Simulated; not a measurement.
# Cu2Al2O4, PBE: a self-consistent calculation at fixed positions

Program: an electronic-structure code (development build), plane waves with its own PAW datasets. The cell is strained, with displaced atoms. It was generated, and needn't be a real material.

## Input

Lengths are in Å, energies in eV and positions fractional. Keys for the starting density, mixing and convergence are left out.

```yaml
crystal:
  lattice:
    - [2.880605, -0.005182, -0.002877]
    - [-1.44479, 2.485519, 0.00018]
    - [-0.011503, -0.005811, 11.450626]
  atoms:
    - { symbol: Cu, position: [0.361281, 0.741268, 0.249792], spin: 1.0 }
    - { symbol: Cu, position: [0.655589, 0.337796, 0.746813], spin: 1.0 }
    - { symbol: Al, position: [0.976568, 0.975949, 0.994839] }
    - { symbol: Al, position: [0.01478, 0.022429, 0.503725] }
    - { symbol: O, position: [0.297178, 0.635184, 0.080764] }
    - { symbol: O, position: [0.675369, 0.338774, 0.594248] }
    - { symbol: O, position: [0.329533, 0.623776, 0.409792] }
    - { symbol: O, position: [0.659797, 0.332669, 0.92792] }
kpoints:
  mp_grid: { grid: [7, 7, 2], shift: [0.0, 0.5, 0.5] }
magnetization:
  spin_polarized: true
scf:
  occupations: { method: fermi_dirac }
hamiltonian:
  pseudopotentials: { kind: paw }
  xc: pbe
basis:
  ecutwfc: 420
```

## Result

- Free energy: -16600.5550 eV per cell, -2075.0694 eV per atom (its zero depends on the PAW datasets)
- Energy extrapolated to zero smearing: -16600.5548 eV per cell
- Valence electrons: 68
- k-points at the start of the run: 49
- Spin: collinear, with every site's spin moment under 0.01 μB

Electrons near each atom are the smooth valence density's integral over a sphere (radii in Å: Cu 1.40, Al 1.40, O 0.95). The spheres may overlap, only waves up to 11 Å⁻¹ are summed, and the values aren't ionic charges.

| Atom | Electrons |
|---|---|
| Cu 1 | 18.74 |
| Cu 2 | 18.91 |
| Al 3 | 4.30 |
| Al 4 | 3.44 |
| O 5 | 5.84 |
| O 6 | 5.88 |
| O 7 | 5.81 |
| O 8 | 5.91 |

Long-wave Fourier components of the smooth valence density, as the integral over the cell of the density times exp(-iG·r), in electrons:

| h k l | d, Å | Re | Im |
|---|---|---|---|
| 0 0 1 | 11.451 | 0.28 | -0.06 |
| 0 0 2 | 5.725 | -20.4 | -1.19 |
| 0 0 3 | 3.817 | 3.92 | -0.04 |
| 0 0 4 | 2.863 | 20.4 | 1.86 |
| 1 -1 0 | 2.496 | -21.8 | -2.70 |
| 1 0 0 | 2.488 | -22.5 | 0.47 |
| 0 1 0 | 2.483 | -16.8 | 0.88 |
| 1 -1 -1 | 2.439 | -28.4 | -4.12 |
| 1 -1 1 | 2.438 | 26.9 | 3.39 |
| 1 0 -1 | 2.432 | 27.9 | -1.24 |
| 1 0 1 | 2.430 | -27.3 | 0.28 |
| 0 1 -1 | 2.427 | -29.9 | 5.58 |
| 0 1 1 | 2.426 | 30.3 | -5.11 |
| 0 0 5 | 2.290 | 0.52 | 0.21 |

This state isn't known to be the ground state.
